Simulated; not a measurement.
# Ru4OSb2, LDA with spin-orbit coupling: a self-consistent calculation at fixed positions

Program: an electronic-structure code (development build), plane waves with its own PAW datasets. The cell is a known structure type with other elements put in, at an estimated volume. It was generated, and needn't be a real material.

## Input

Lengths are in Å, energies in eV and positions fractional. Keys for the starting density, mixing and convergence are left out.

```yaml
crystal:
  lattice:
    - [0.0, 4.20426727, 0.0]
    - [4.20426727, 0.0, 0.0]
    - [2.10213363, 2.10213363, -7.37390315]
  atoms:
    - { symbol: Ru, position: [0.32751, 0.32751, 0.34498], spin: 2, spin_axis: [0.2644, 0.2644, -0.92746] }
    - { symbol: Ru, position: [0.67249, 0.67249, 0.65502], spin: -2, spin_axis: [0.2644, 0.2644, -0.92746] }
    - { symbol: O, position: [0.5, 0.5, 0.0] }
    - { symbol: Sb, position: [0.1368, 0.1368, 0.7264] }
    - { symbol: Sb, position: [0.8632, 0.8632, 0.2736] }
    - { symbol: Ru, position: [0.5, 0.0, 0.0], spin: 2, spin_axis: [0.2644, 0.2644, -0.92746] }
    - { symbol: Ru, position: [0.0, 0.5, 0.0], spin: -2, spin_axis: [0.2644, 0.2644, -0.92746] }
kpoints:
  mp_grid: { grid: [5, 5, 3], shift: [0.5, 0.5, 0.0] }
magnetization:
  noncollinear: true
  spin_orbit: true
scf:
  occupations: { method: fermi_dirac }
hamiltonian:
  pseudopotentials: { kind: paw_fr }
  xc: lda
basis:
  ecutwfc: 420
```

## Result

- Free energy: -36263.3056 eV per cell, -5180.4722 eV per atom (its zero depends on the PAW datasets)
- Energy extrapolated to zero smearing: -36263.1111 eV per cell
- Valence electrons: 100
- k-points at the start of the run: 40
- Spin: spinor wavefunctions
- Total spin moment of the cell: about (0.0, 0.0, 0.0) μB

Electrons near each atom are the smooth valence density's integral over a sphere (radii in Å: Ru 1.40, O 0.95, Sb 1.40). The spheres may overlap, only waves up to 11 Å⁻¹ are summed, and the values aren't ionic charges. The spin moments are the program's own, under a smooth weight round each atom that overlaps its neighbours', so an atom can show some of a neighbour's spin and they needn't add up to the total.

| Atom | Electrons | Spin moment (x, y, z), μB |
|---|---|---|
| Ru 1 | 14.72 | 0.01, -0.01, -0.01 |
| Ru 2 | 14.72 | 0.01, -0.01, 0.01 |
| O 3 | 5.64 | 0.00, 0.00, 0.00 |
| Sb 4 | 13.08 | 0.00, 0.00, 0.00 |
| Sb 5 | 13.08 | 0.00, 0.00, 0.00 |
| Ru 6 | 15.06 | 0.00, 0.00, 0.00 |
| Ru 7 | 15.06 | 0.00, 0.00, 0.00 |

Long-wave Fourier components of the smooth valence density, as its integral over the cell times exp(-iG·r), in electrons:

| h k l | d, Å | Re | Im |
|---|---|---|---|
| 0 0 1 | 7.374 | 14.4 | 0.00 |
| 0 1 0 | 4.043 | -1.92 | 0.00 |
| 1 0 0 | 4.043 | -1.92 | 0.00 |
| 0 1 1 | 4.043 | -1.92 | 0.00 |
| 1 0 1 | 4.043 | -1.92 | 0.00 |
| 0 0 2 | 3.687 | -0.62 | 0.00 |
| 0 1 -1 | 3.195 | 0.12 | 0.00 |
| 1 0 -1 | 3.195 | 0.12 | 0.00 |
| 0 1 2 | 3.195 | 0.12 | 0.00 |
| 1 0 2 | 3.195 | 0.12 | 0.00 |
| 1 1 1 | 2.973 | 21.7 | 0.00 |
| 1 -1 0 | 2.973 | 21.7 | 0.00 |
| 1 1 0 | 2.757 | -26.0 | 0.00 |
| 1 -1 1 | 2.757 | -26.0 | 0.00 |

This state isn't known to be the ground state.
